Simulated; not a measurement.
# Cs2Cr2O8, r2SCAN with spin-orbit coupling: a self-consistent calculation at fixed positions

Program: an electronic-structure code (development build), plane waves with its own PAW datasets. The cell is a known structure type with other elements put in, at an estimated volume. It was generated, and needn't be a real material.

## Input

Lengths are in Å, energies in eV and positions fractional. Keys for the starting density, mixing and convergence are left out.

```yaml
crystal:
  lattice:
    - [0.0, 5.721, 0.0]
    - [5.721, 0.0, 0.0]
    - [2.8605, 2.8605, -6.356374]
  atoms:
    - { symbol: Cs, position: [0.125, 0.375, 0.25] }
    - { symbol: Cs, position: [0.875, 0.625, 0.75] }
    - { symbol: Cr, position: [0.375, 0.125, 0.75] }
    - { symbol: Cr, position: [0.625, 0.875, 0.25] }
    - { symbol: O, position: [0.4188, 0.2673, 0.9078] }
    - { symbol: O, position: [0.7673, 0.6734, 0.4078] }
    - { symbol: O, position: [0.1734, 0.8249, 0.9078] }
    - { symbol: O, position: [0.3249, 0.9188, 0.4078] }
    - { symbol: O, position: [0.5812, 0.7327, 0.0922] }
    - { symbol: O, position: [0.2327, 0.3266, 0.5922] }
    - { symbol: O, position: [0.8266, 0.1751, 0.0922] }
    - { symbol: O, position: [0.6751, 0.0812, 0.5922] }
kpoints:
  mp_grid: { grid: [4, 4, 3], shift: [0.5, 0.5, 0.0] }
magnetization:
  noncollinear: true
  spin_orbit: true
scf:
  occupations: { method: fermi_dirac }
hamiltonian:
  pseudopotentials: { kind: paw_fr }
  xc: r2scan
basis:
  ecutwfc: 500
```

## Result

- Free energy: -22653.5765 eV per cell, -1887.7980 eV per atom (its zero depends on the PAW datasets)
- Energy extrapolated to zero smearing: -22653.3669 eV per cell
- Valence electrons: 94
- k-points at the start of the run: 24
- Spin: spinor wavefunctions, with every site's spin moment under 0.01 μB

Electrons near each atom are the smooth valence density's integral over a sphere (radii in Å: Cs 1.40, Cr 1.40, O 0.95). The spheres may overlap, only waves up to 11 Å⁻¹ are summed, and the values aren't ionic charges.

| Atom | Electrons |
|---|---|
| Cs 1 | 6.72 |
| Cs 2 | 6.72 |
| Cr 3 | 15.16 |
| Cr 4 | 15.16 |
| O 5 | 5.52 |
| O 6 | 5.52 |
| O 7 | 5.52 |
| O 8 | 5.52 |
| O 9 | 5.52 |
| O 10 | 5.52 |
| O 11 | 5.52 |
| O 12 | 5.52 |

Long-wave Fourier components of the smooth valence density, as its integral over the cell times exp(-iG·r), in electrons:

| h k l | d, Å | Re | Im |
|---|---|---|---|
| 0 1 0 | 5.217 | 16.3 | 0.00 |
| 0 1 1 | 5.217 | 16.3 | 0.00 |
| 1 0 0 | 5.217 | -16.3 | 0.00 |
| 1 0 1 | 5.217 | 16.3 | 0.00 |
| 1 1 0 | 3.413 | -29.9 | 0.00 |
| 1 1 2 | 3.413 | 29.9 | 0.00 |
| 1 -1 1 | 3.413 | 29.9 | 0.00 |
| 1 -1 -1 | 3.413 | -29.9 | 0.00 |
| 0 1 2 | 3.405 | -16.7 | 0.00 |
| 0 1 -1 | 3.405 | -16.7 | 0.00 |
| 1 0 2 | 3.405 | 16.7 | 0.00 |
| 1 0 -1 | 3.405 | -16.7 | 0.00 |
| 0 0 2 | 3.178 | -11.0 | 0.00 |
| 0 2 1 | 2.861 | 7.63 | 0.00 |

A later search on this cell and these settings reached a state 22 meV per atom lower, so the state above isn't the ground state.
